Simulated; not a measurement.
# Ba2Zn2S2O2, r2SCAN: a self-consistent calculation at fixed positions

Program: an electronic-structure code (development build), plane waves with its own PAW datasets. The cell is strained, with displaced atoms. It was generated, and needn't be a real material.

## Input

Lengths are in Å, energies in eV and positions fractional. Keys for the starting density, mixing and convergence are left out.

```yaml
crystal:
  lattice:
    - [3.994683, -0.006697, 0.009037]
    - [2.008205, -6.547866, 0.011389]
    - [-0.013954, 0.00654, -6.157553]
  atoms:
    - { symbol: Ba, position: [0.406702, 0.205425, 0.766073] }
    - { symbol: Ba, position: [0.614366, 0.768797, 0.230488] }
    - { symbol: Zn, position: [0.107506, 0.806287, 0.742993] }
    - { symbol: Zn, position: [0.926026, 0.199282, 0.243779] }
    - { symbol: S, position: [0.691052, 0.622221, 0.756252] }
    - { symbol: S, position: [0.292991, 0.375842, 0.240922] }
    - { symbol: O, position: [0.982411, 0.002739, 0.991221] }
    - { symbol: O, position: [0.003355, 0.999955, 0.488697] }
kpoints:
  mp_grid: { grid: [5, 3, 3], shift: [0.5, 0.5, 0.0] }
magnetization:
  spin_polarized: false
scf:
  occupations: { method: fermi_dirac, width: 0.0344 }
  lower_state_search: "off"
hamiltonian:
  pseudopotentials: { kind: paw }
  xc: r2scan
basis:
  ecutwfc: 500
```

## Result

- Free energy: -21539.9731 eV per cell, -2692.4966 eV per atom (its zero depends on the PAW datasets)
- Energy extrapolated to zero smearing: -21539.9731 eV per cell
- Valence electrons: 68
- k-points at the start of the run: 23
- Spin: not polarised

Electrons near each atom are the smooth valence density's integral over a sphere (radii in Å: Ba 1.40, Zn 1.40, S 1.32, O 0.95). The spheres may overlap, only waves up to 11 Å⁻¹ are summed, and the values aren't ionic charges.

| Atom | Electrons |
|---|---|
| Ba 1 | 7.36 |
| Ba 2 | 7.35 |
| Zn 3 | 11.59 |
| Zn 4 | 11.65 |
| S 5 | 5.43 |
| S 6 | 5.49 |
| O 7 | 5.68 |
| O 8 | 5.65 |

Long-wave Fourier components of the smooth valence density, as the integral over the cell of the density times exp(-iG·r), in electrons:

| h k l | d, Å | Re | Im |
|---|---|---|---|
| 0 1 0 | 6.545 | 14.4 | -0.03 |
| 0 0 1 | 6.157 | 2.07 | -0.06 |
| 0 1 -1 | 4.489 | 13.3 | -1.92 |
| 0 1 1 | 4.480 | -13.5 | 0.35 |
| 1 1 0 | 3.824 | 14.3 | -1.74 |
| 1 0 0 | 3.817 | 15.9 | -0.81 |
| 0 2 0 | 3.272 | -11.2 | -0.85 |
| 1 1 -1 | 3.256 | 9.47 | -1.42 |
| 1 0 -1 | 3.250 | -9.04 | 2.78 |
| 1 1 1 | 3.241 | -11.2 | 1.58 |
| 1 0 1 | 3.239 | 7.44 | -0.64 |
| 0 0 2 | 3.079 | -20.1 | -0.48 |
| 1 2 0 | 2.951 | 12.0 | 1.66 |
| 1 -1 0 | 2.941 | 12.7 | 0.62 |

This state isn't known to be the ground state.
